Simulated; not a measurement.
# O9C3Ca2Na2, PBE: a self-consistent calculation at fixed positions

Program: an electronic-structure code (development build), plane waves with its own PAW datasets. The cell matches entry 7236867 of the Crystallography Open Database, at 0.997 times its volume per atom.

## Input

Lengths are in Å, energies in eV and positions fractional. Keys for the starting density, mixing and convergence are left out.

```yaml
crystal:
  lattice:
    - [-4.967394, 0.0, 0.0]
    - [0.0, -5.528873, 3.560249]
    - [0.0, 5.528873, 3.560249]
  atoms:
    - { symbol: O, position: [0.5, 0.879, 0.2752] }
    - { symbol: O, position: [0.5, 0.2752, 0.879] }
    - { symbol: O, position: [0.2747, 0.87226, 0.56374] }
    - { symbol: O, position: [0.7253, 0.56374, 0.87226] }
    - { symbol: O, position: [0.7253, 0.87226, 0.56374] }
    - { symbol: O, position: [0.2747, 0.56374, 0.87226] }
    - { symbol: C, position: [0.5, 0.8768, 0.4672] }
    - { symbol: C, position: [0.5, 0.4672, 0.8768] }
    - { symbol: O, position: [0.0, 0.0437, 0.0437] }
    - { symbol: O, position: [0.0, 0.2116, 0.4142] }
    - { symbol: O, position: [0.0, 0.4142, 0.2116] }
    - { symbol: C, position: [0.0, 0.2273, 0.2273] }
    - { symbol: Ca, position: [0.0, 0.21475, 0.78111] }
    - { symbol: Ca, position: [0.0, 0.78111, 0.21475] }
    - { symbol: Na, position: [0.5, 0.9293, 0.9293] }
    - { symbol: Na, position: [0.0, 0.6154, 0.6154] }
kpoints:
  mp_grid: { grid: [4, 3, 3], shift: [0.5, 0.5, 0.5] }
magnetization:
  spin_polarized: false
scf:
  occupations: { method: fermi_dirac }
  lower_state_search: "off"
hamiltonian:
  pseudopotentials: { kind: paw }
  xc: pbe
basis:
  ecutwfc: 420
```

## Result

- Free energy: -12477.3017 eV per cell, -779.8314 eV per atom (its zero depends on the PAW datasets)
- Energy extrapolated to zero smearing: -12477.3017 eV per cell
- Valence electrons: 104
- k-points at the start of the run: 8
- Spin: not polarised

Electrons near each atom are the smooth valence density's integral over a sphere (radii in Å: O 0.95, C 1.06, Ca 1.40, Na 1.40). The spheres may overlap, only waves up to 11 Å⁻¹ are summed, and the values aren't ionic charges.

| Atom | Electrons |
|---|---|
| O 1 | 5.99 |
| O 2 | 5.99 |
| O 3 | 5.98 |
| O 4 | 5.98 |
| O 5 | 5.98 |
| O 6 | 5.98 |
| C 7 | 6.01 |
| C 8 | 6.01 |
| O 9 | 5.96 |
| O 10 | 5.98 |
| O 11 | 5.98 |
| C 12 | 6.00 |
| Ca 13 | 8.47 |
| Ca 14 | 8.47 |
| Na 15 | 8.31 |
| Na 16 | 8.47 |

Long-wave Fourier components of the smooth valence density, as its integral over the cell times exp(-iG·r), in electrons:

| h k l | d, Å | Re | Im |
|---|---|---|---|
| 0 0 1 | 5.987 | 6.86 | 8.26 |
| 0 1 0 | 5.987 | 6.86 | 8.26 |
| 0 1 -1 | 5.529 | -8.95 | 0.00 |
| 1 0 0 | 4.967 | 14.5 | 0.00 |
| 1 0 1 | 3.823 | -9.05 | -11.2 |
| 1 0 -1 | 3.823 | -9.05 | 11.2 |
| 1 1 0 | 3.823 | -9.05 | -11.2 |
| 1 -1 0 | 3.823 | -9.05 | 11.2 |
| 1 1 -1 | 3.695 | 11.6 | 0.00 |
| 1 -1 1 | 3.695 | 11.6 | 0.00 |
| 0 1 1 | 3.560 | -2.16 | -17.3 |
| 0 1 -2 | 3.273 | -1.75 | 10.3 |
| 0 2 -1 | 3.273 | -1.75 | -10.3 |
| 0 0 2 | 2.993 | -1.38 | 8.60 |

This state isn't known to be the ground state.
